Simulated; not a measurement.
# Cs4Sn2As4, PBE: a self-consistent calculation at fixed positions

Program: an electronic-structure code (development build), plane waves with its own PAW datasets. The cell is strained, with displaced atoms. It was generated, and needn't be a real material.

## Input

Lengths are in Å, energies in eV and positions fractional. Keys for the starting density, mixing and convergence are left out.

```yaml
crystal:
  lattice:
    - [0.004447, -0.182024, 6.753087]
    - [7.108486, -3.785381, 3.482453]
    - [7.133427, 3.841082, -3.473078]
  atoms:
    - { symbol: Cs, position: [0.371436, 0.977259, 0.718797] }
    - { symbol: Cs, position: [0.650404, 0.986254, 0.307451] }
    - { symbol: Cs, position: [0.189358, 0.672947, 0.030457] }
    - { symbol: Cs, position: [0.850572, 0.286397, 0.003813] }
    - { symbol: Sn, position: [0.24582, 0.507693, 0.480534] }
    - { symbol: Sn, position: [0.755608, 0.497366, 0.487789] }
    - { symbol: As, position: [0.350435, 0.789846, 0.424768] }
    - { symbol: As, position: [0.633788, 0.265719, 0.570361] }
    - { symbol: As, position: [0.235902, 0.358367, 0.798967] }
    - { symbol: As, position: [0.808631, 0.580265, 0.234372] }
kpoints:
  mp_grid: { grid: [4, 3, 3], shift: [0.0, 0.5, 0.0] }
magnetization:
  spin_polarized: false
scf:
  occupations: { method: fermi_dirac }
  lower_state_search: "off"
hamiltonian:
  pseudopotentials: { kind: paw }
  xc: pbe
basis:
  ecutwfc: 420
```

## Result

- Free energy: -54157.5282 eV per cell, -5415.7528 eV per atom (its zero depends on the PAW datasets)
- Energy extrapolated to zero smearing: -54157.5270 eV per cell
- Valence electrons: 124
- k-points at the start of the run: 19
- Spin: not polarised

Electrons near each atom are the smooth valence density's integral over a sphere (radii in Å: Cs 1.40, Sn 1.40, As 1.40). The spheres may overlap, only waves up to 11 Å⁻¹ are summed, and the values aren't ionic charges.

| Atom | Electrons |
|---|---|
| Cs 1 | 6.71 |
| Cs 2 | 6.71 |
| Cs 3 | 6.71 |
| Cs 4 | 6.70 |
| Sn 5 | 12.62 |
| Sn 6 | 12.56 |
| As 7 | 14.08 |
| As 8 | 14.50 |
| As 9 | 14.05 |
| As 10 | 14.33 |

Long-wave Fourier components of the smooth valence density, as its integral over the cell times exp(-iG·r), in electrons:

| h k l | d, Å | Re | Im |
|---|---|---|---|
| 0 1 1 | 7.121 | 40.1 | 1.25 |
| 0 0 1 | 6.613 | -33.6 | -4.52 |
| 0 1 0 | 6.570 | -34.1 | -3.08 |
| 1 1 0 | 6.100 | -1.61 | -4.00 |
| 1 0 -1 | 6.093 | -0.28 | 1.53 |
| 1 1 -1 | 5.136 | 1.45 | 2.97 |
| 1 0 0 | 4.867 | -11.5 | -1.83 |
| 1 0 -2 | 4.174 | -23.6 | 0.09 |
| 1 2 0 | 4.157 | 25.1 | -1.50 |
| 1 1 1 | 4.030 | -24.8 | 2.37 |
| 0 1 2 | 4.016 | -23.7 | -0.98 |
| 1 -1 -1 | 4.006 | 20.6 | -0.95 |
| 0 2 1 | 3.987 | -29.8 | -16.3 |
| 1 2 1 | 3.885 | -4.22 | 3.38 |

This state isn't known to be the ground state.
